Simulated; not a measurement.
# La2Au2Ge2, PBE: a self-consistent calculation at fixed positions

Program: an electronic-structure code (development build), plane waves with its own PAW datasets. The cell is strained, with displaced atoms. It was generated, and needn't be a real material.

## Input

Lengths are in Å, energies in eV and positions fractional. Keys for the starting density, mixing and convergence are left out.

```yaml
crystal:
  lattice:
    - [4.464397, 0.047519, 0.02278]
    - [-2.191046, 3.826024, -0.036279]
    - [0.041662, -0.052562, 7.968614]
  atoms:
    - { symbol: La, position: [0.013055, 0.037745, 0.002476] }
    - { symbol: La, position: [0.017964, 0.022937, 0.513971] }
    - { symbol: Au, position: [0.314918, 0.699448, 0.231894] }
    - { symbol: Au, position: [0.66879, 0.375654, 0.745936] }
    - { symbol: Ge, position: [0.342471, 0.637861, 0.761278] }
    - { symbol: Ge, position: [0.705695, 0.338975, 0.273859] }
kpoints:
  mp_grid: { grid: [5, 5, 3], shift: [0.0, 0.5, 0.0] }
magnetization:
  spin_polarized: false
scf:
  occupations: { method: fermi_dirac }
  lower_state_search: "off"
hamiltonian:
  pseudopotentials: { kind: paw }
  xc: pbe
basis:
  ecutwfc: 420
```

## Result

- Free energy: -47393.0942 eV per cell, -7898.8490 eV per atom (its zero depends on the PAW datasets)
- Energy extrapolated to zero smearing: -47393.0639 eV per cell
- Valence electrons: 88
- k-points at the start of the run: 38
- Spin: not polarised

Electrons near each atom are the smooth valence density's integral over a sphere (radii in Å: La 1.40, Au 1.40, Ge 1.40). The spheres may overlap, only waves up to 11 Å⁻¹ are summed, and the values aren't ionic charges.

| Atom | Electrons |
|---|---|
| La 1 | 8.22 |
| La 2 | 8.24 |
| Au 3 | 18.03 |
| Au 4 | 18.09 |
| Ge 5 | 13.31 |
| Ge 6 | 13.16 |

Long-wave Fourier components of the smooth valence density, as the integral over the cell of the density times exp(-iG·r), in electrons:

| h k l | d, Å | Re | Im |
|---|---|---|---|
| 0 0 1 | 7.968 | 0.55 | 0.88 |
| 0 0 2 | 3.984 | -38.0 | -0.31 |
| 1 0 0 | 3.898 | -10.2 | -0.39 |
| 0 1 0 | 3.849 | -16.2 | 0.35 |
| 1 -1 0 | 3.826 | -13.4 | -0.74 |
| 1 0 1 | 3.505 | -5.06 | -7.52 |
| 1 0 -1 | 3.498 | 4.31 | 0.10 |
| 0 1 -1 | 3.484 | -4.85 | 9.32 |
| 1 -1 1 | 3.470 | 3.29 | 14.5 |
| 0 1 1 | 3.448 | 4.91 | -3.02 |
| 1 -1 -1 | 3.428 | -3.66 | -6.70 |
| 1 0 2 | 2.790 | 20.4 | -2.20 |
| 0 1 -2 | 2.787 | 25.2 | -1.35 |
| 1 0 -2 | 2.783 | 27.2 | -0.28 |

This state isn't known to be the ground state.
